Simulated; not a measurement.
# P8Pa6, a composed functional: a self-consistent calculation at fixed positions

Program: an electronic-structure code (development build), plane waves with its own PAW datasets. The cell is strained, with displaced atoms. It was generated, and needn't be a real material.

## Input

Lengths are in Å, energies in eV and positions fractional. Keys for the starting density, mixing and convergence are left out.

```yaml
crystal:
  lattice:
    - [-4.168655, 4.163241, 4.166821]
    - [4.137475, -4.101606, 4.074005]
    - [4.177529, 4.110479, -4.105185]
  atoms:
    - { symbol: P, position: [0.1646, 0.167596, 0.162376] }
    - { symbol: P, position: [0.842727, 0.491013, 0.996919] }
    - { symbol: P, position: [0.488822, 0.992648, 0.34366] }
    - { symbol: P, position: [0.006515, 0.837988, 0.494045] }
    - { symbol: P, position: [0.329091, 0.495811, 0.99556] }
    - { symbol: P, position: [0.676501, 0.685686, 0.676812] }
    - { symbol: P, position: [0.016219, 0.337775, 0.500348] }
    - { symbol: P, position: [0.508359, 0.003501, 0.842923] }
    - { symbol: Pa, position: [0.252111, 0.618704, 0.38426] }
    - { symbol: Pa, position: [0.372383, 0.246893, 0.630159] }
    - { symbol: Pa, position: [0.746924, 0.867817, 0.115525] }
    - { symbol: Pa, position: [0.121955, 0.749266, 0.878339] }
    - { symbol: Pa, position: [0.637281, 0.37146, 0.239463] }
    - { symbol: Pa, position: [0.874011, 0.110041, 0.741259] }
kpoints:
  mp_grid: { grid: [3, 3, 3], shift: [0.5, 0.0, 0.0] }
magnetization:
  spin_polarized: false
scf:
  occupations: { method: cold, width: 0.016 }
  lower_state_search: "off"
hamiltonian:
  pseudopotentials: { kind: paw }
  xc: { exchange: r2scan, correlation: pbe }
basis:
  ecutwfc: 500
```

## Result

- Free energy: -88024.9327 eV per cell, -6287.4952 eV per atom (its zero depends on the PAW datasets)
- Energy extrapolated to zero smearing: -88024.9324 eV per cell
- Valence electrons: 118
- k-points at the start of the run: 14
- Spin: not polarised

Electrons near each atom are the smooth valence density's integral over a sphere (radii in Å: P 1.39, Pa 1.40). The spheres may overlap, only waves up to 11 Å⁻¹ are summed, and the values aren't ionic charges.

| Atom | Electrons |
|---|---|
| P 1 | 4.81 |
| P 2 | 4.85 |
| P 3 | 4.80 |
| P 4 | 4.87 |
| P 5 | 4.81 |
| P 6 | 4.90 |
| P 7 | 4.88 |
| P 8 | 4.88 |
| Pa 9 | 9.72 |
| Pa 10 | 9.70 |
| Pa 11 | 9.69 |
| Pa 12 | 9.68 |
| Pa 13 | 9.66 |
| Pa 14 | 9.73 |

Long-wave Fourier components of the smooth valence density, as the integral over the cell of the density times exp(-iG·r), in electrons:

| h k l | d, Å | Re | Im |
|---|---|---|---|
| 1 0 0 | 5.882 | 0.99 | -0.10 |
| 1 0 -1 | 5.875 | -0.66 | 2.09 |
| 0 0 1 | 5.871 | 0.79 | 1.15 |
| 1 -1 0 | 5.858 | 0.34 | 0.77 |
| 0 1 0 | 5.831 | 0.74 | 0.52 |
| 0 1 -1 | 5.795 | 0.14 | -1.27 |
| 1 -1 -1 | 4.157 | 0.70 | -2.77 |
| 1 -1 1 | 4.136 | -0.40 | 0.15 |
| 1 1 -1 | 4.120 | 1.93 | 0.63 |
| 2 -1 -1 | 3.401 | -4.08 | 12.4 |
| 2 -1 0 | 3.397 | -3.08 | 11.1 |
| 2 0 -1 | 3.396 | 4.75 | -12.6 |
| 1 0 1 | 3.393 | 3.88 | 12.6 |
| 1 0 -2 | 3.389 | -5.36 | -12.7 |

This state isn't known to be the ground state.
